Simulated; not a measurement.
# GeH, PBE: a self-consistent calculation at fixed positions

Program: an electronic-structure code (development build), plane waves with its own PAW datasets. The cell is a known structure type with other elements put in, at an estimated volume. It was generated, and needn't be a real material.

## Input

Lengths are in Å, energies in eV and positions fractional. Keys for the starting density, mixing and convergence are left out.

```yaml
crystal:
  lattice:
    - [0.0, 2.363969, 2.363969]
    - [2.363969, 0.0, 2.363969]
    - [2.363969, 2.363969, 0.0]
  atoms:
    - { symbol: Ge, position: [0.25, 0.25, 0.25] }
    - { symbol: H, position: [0.0, 0.0, 0.0] }
kpoints:
  mp_grid: { grid: [7, 7, 7], shift: [0.0, 0.0, 0.0] }
magnetization:
  spin_polarized: false
scf:
  occupations: { method: fermi_dirac, width: 0.0189 }
  lower_state_search: "off"
hamiltonian:
  pseudopotentials: { kind: paw }
  xc: pbe
basis:
  ecutwfc: 420
```

## Result

- Free energy: -4309.5075 eV per cell, -2154.7537 eV per atom (its zero depends on the PAW datasets)
- Energy extrapolated to zero smearing: -4309.5066 eV per cell
- Valence electrons: 15
- k-points at the start of the run: 20
- Spin: not polarised

Electrons near each atom are the smooth valence density's integral over a sphere (radii in Å: Ge 1.40, H 0.66). The spheres may overlap, only waves up to 11 Å⁻¹ are summed, and the values aren't ionic charges.

| Atom | Electrons |
|---|---|
| Ge 1 | 12.67 |
| H 2 | 0.61 |

Long-wave Fourier components of the smooth valence density, as its integral over the cell times exp(-iG·r), in electrons:

| h k l | d, Å | Re | Im |
|---|---|---|---|
| 0 1 0 | 2.730 | 0.59 | -9.08 |
| 1 0 0 | 2.730 | 0.59 | -9.08 |
| 1 1 1 | 2.730 | 0.59 | 9.08 |
| 0 0 1 | 2.730 | 0.59 | -9.08 |
| 0 1 1 | 2.364 | -7.72 | 0.00 |
| 1 0 1 | 2.364 | -7.72 | 0.00 |
| 1 1 0 | 2.364 | -7.72 | 0.00 |
| 1 -1 0 | 1.672 | 6.57 | 0.00 |
| 1 2 1 | 1.672 | 6.57 | 0.00 |
| 2 1 1 | 1.672 | 6.57 | 0.00 |
| 0 1 -1 | 1.672 | 6.57 | 0.00 |
| 1 0 -1 | 1.672 | 6.57 | 0.00 |
| 1 1 2 | 1.672 | 6.57 | 0.00 |
| 0 1 2 | 1.425 | 0.18 | 5.33 |

This state isn't known to be the ground state.
